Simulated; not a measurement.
# Rh2Bi2Cl4Os, PBE +U: a self-consistent calculation at fixed positions

Program: an electronic-structure code (development build), plane waves with its own PAW datasets. The cell is a stack of two films. It was generated, and needn't be a real material.

## Input

Lengths are in Å, energies in eV and positions fractional. Keys for the starting density, mixing and convergence are left out.

```yaml
crystal:
  lattice:
    - [3.941209, 0.048701, 0.03666]
    - [-0.072611, -5.849446, -0.03845]
    - [0.091594, 0.064432, 9.795465]
  atoms:
    - { symbol: Rh, position: [0.256957, 0.115525, 0.189386] }
    - { symbol: Rh, position: [0.217239, 0.599458, 0.215664] }
    - { symbol: Bi, position: [0.710351, 0.320352, 0.042779] }
    - { symbol: Bi, position: [0.781322, 0.887577, 0.328616] }
    - { symbol: Cl, position: [0.698007, 0.704053, 0.789157] }
    - { symbol: Cl, position: [0.713768, 0.151462, 0.592141] }
    - { symbol: Os, position: [0.117152, 0.941059, 0.689632] }
    - { symbol: Cl, position: [0.165491, 0.197346, 0.847135] }
    - { symbol: Cl, position: [0.195988, 0.643821, 0.494073] }
kpoints:
  mp_grid: { grid: [5, 3, 2], shift: [0.5, 0.5, 0.0] }
magnetization:
  spin_polarized: false
scf:
  occupations: { method: fermi_dirac, width: 0.0611 }
  lower_state_search: "off"
hamiltonian:
  pseudopotentials: { kind: paw }
  xc: pbe
  hubbard:
    projectors: all-electron-ortho-atomic
    sites: [{ species: Rh, l: d, u_eff: 1.33 }]
basis:
  ecutwfc: 420
```

## Result

- Free energy: -53297.8078 eV per cell, -5921.9786 eV per atom (its zero depends on the PAW datasets)
- Energy extrapolated to zero smearing: -53297.7693 eV per cell
- Valence electrons: 108
- k-points at the start of the run: 16
- Spin: not polarised

Electrons near each atom are the smooth valence density's integral over a sphere (radii in Å: Rh 1.40, Bi 1.40, Cl 1.28, Os 1.40). The spheres may overlap, only waves up to 11 Å⁻¹ are summed, and the values aren't ionic charges.

| Atom | Electrons |
|---|---|
| Rh 1 | 16.28 |
| Rh 2 | 16.06 |
| Bi 3 | 12.78 |
| Bi 4 | 12.80 |
| Cl 5 | 6.21 |
| Cl 6 | 6.27 |
| Os 7 | 14.88 |
| Cl 8 | 6.43 |
| Cl 9 | 6.20 |

Eigenvalues of the Hubbard occupation matrices (for one spin):

- Rh 1 4d: 0.77 0.80 0.89 0.91 0.94
- Rh 2 4d: 0.75 0.80 0.86 0.92 0.94

Long-wave Fourier components of the smooth valence density, as its integral over the cell times exp(-iG·r), in electrons:

| h k l | d, Å | Re | Im |
|---|---|---|---|
| 0 0 1 | 9.794 | 4.08 | -17.8 |
| 0 1 0 | 5.848 | 15.7 | 0.55 |
| 0 1 -1 | 5.049 | -10.9 | -27.0 |
| 0 1 1 | 4.993 | -9.75 | -11.3 |
| 0 0 2 | 4.897 | -27.9 | -17.8 |
| 1 0 0 | 3.940 | 11.3 | -13.1 |
| 0 1 -2 | 3.778 | -2.32 | -11.9 |
| 0 1 2 | 3.731 | -24.7 | -17.2 |
| 1 0 1 | 3.679 | -15.0 | 3.59 |
| 1 0 -1 | 3.632 | 4.16 | -5.00 |
| 1 -1 0 | 3.305 | 3.77 | -6.54 |
| 0 0 3 | 3.264 | -3.60 | 5.89 |
| 1 1 0 | 3.231 | 8.81 | 5.38 |
| 1 -1 1 | 3.154 | 8.17 | -1.59 |

This state isn't known to be the ground state.
